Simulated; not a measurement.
# Fe2O4Ag2, a composed functional +U: a self-consistent calculation at fixed positions

Program: an electronic-structure code (development build), plane waves with its own PAW datasets. The cell is a slab in vacuum. It was generated, and needn't be a real material.

## Input

Lengths are in Å, energies in eV and positions fractional. Keys for the starting density, mixing and convergence are left out.

```yaml
crystal:
  lattice:
    - [3.126147, 0.0, 0.0]
    - [0.008399, 12.769113, 0.0]
    - [0.0, 0.0, 11.810326]
  atoms:
    - { symbol: Fe, position: [0.094691, 0.995645, 0.040584], spin: 4.0 }
    - { symbol: Fe, position: [0.072722, 0.500207, 0.032984], spin: 4.0 }
    - { symbol: O, position: [0.600218, 0.078864, 0.123492] }
    - { symbol: O, position: [0.077826, 0.587308, 0.190245] }
    - { symbol: O, position: [0.586491, 0.413007, 0.113309] }
    - { symbol: O, position: [0.095765, 0.916564, 0.191044] }
    - { symbol: Ag, position: [0.609211, 0.24891, 0.113261] }
    - { symbol: Ag, position: [0.072879, 0.752879, 0.187855] }
kpoints:
  mp_grid: { grid: [6, 2, 1], shift: [0.5, 0.0, 0.0] }
magnetization:
  spin_polarized: true
scf:
  occupations: { method: methfessel_paxton, width: 0.0275 }
hamiltonian:
  pseudopotentials: { kind: paw }
  xc:
    exchange: { pbe: { weight: 1.0, kappa: 0.462, mu: 0.2261 } }
    correlation: lda
  hubbard:
    projectors: all-electron-ortho-atomic
    sites: [{ species: Fe, l: d, u_eff: 5.82 }]
basis:
  ecutwfc: 420
```

## Result

- Free energy: -26562.2423 eV per cell, -3320.2803 eV per atom (its zero depends on the PAW datasets)
- Energy extrapolated to zero smearing: -26562.2423 eV per cell
- Valence electrons: 94
- k-points at the start of the run: 6
- Spin: collinear
- Total spin moment of the cell: about 6.0 μB

Electrons near each atom are the smooth valence density's integral over a sphere (radii in Å: Fe 1.40, O 0.95, Ag 1.40). The spheres may overlap, only waves up to 11 Å⁻¹ are summed, and the values aren't ionic charges. The spin moments are the program's own, from other spheres that don't overlap.

| Atom | Electrons | Spin moment, μB |
|---|---|---|
| Fe 1 | 15.03 | 3.30 |
| Fe 2 | 14.91 | 3.38 |
| O 3 | 5.47 | -0.17 |
| O 4 | 5.36 | -0.61 |
| O 5 | 5.50 | -0.10 |
| O 6 | 5.40 | -0.54 |
| Ag 7 | 17.94 | -0.09 |
| Ag 8 | 17.96 | -0.17 |

Long-wave Fourier components of the smooth valence density, as its integral over the cell times exp(-iG·r), in electrons:

| h k l | d, Å | Re | Im |
|---|---|---|---|
| 0 1 0 | 12.769 | 0.68 | 0.53 |
| 0 0 1 | 11.810 | 63.9 | -55.5 |
| 0 1 1 | 8.670 | 6.52 | -10.0 |
| 0 1 -1 | 8.670 | -6.65 | -7.01 |
| 0 2 0 | 6.385 | 5.96 | 1.31 |
| 0 0 2 | 5.905 | 8.53 | -60.2 |
| 0 2 1 | 5.616 | 14.9 | 11.8 |
| 0 2 -1 | 5.616 | 14.0 | -9.54 |
| 0 1 2 | 5.360 | -7.63 | -20.1 |
| 0 1 -2 | 5.360 | 4.69 | -16.7 |
| 0 2 2 | 4.335 | 29.2 | 6.35 |
| 0 2 -2 | 4.335 | 28.0 | -4.65 |
| 0 3 0 | 4.256 | -0.01 | 1.00 |
| 0 3 1 | 4.004 | -1.28 | 2.20 |

This state isn't known to be the ground state.
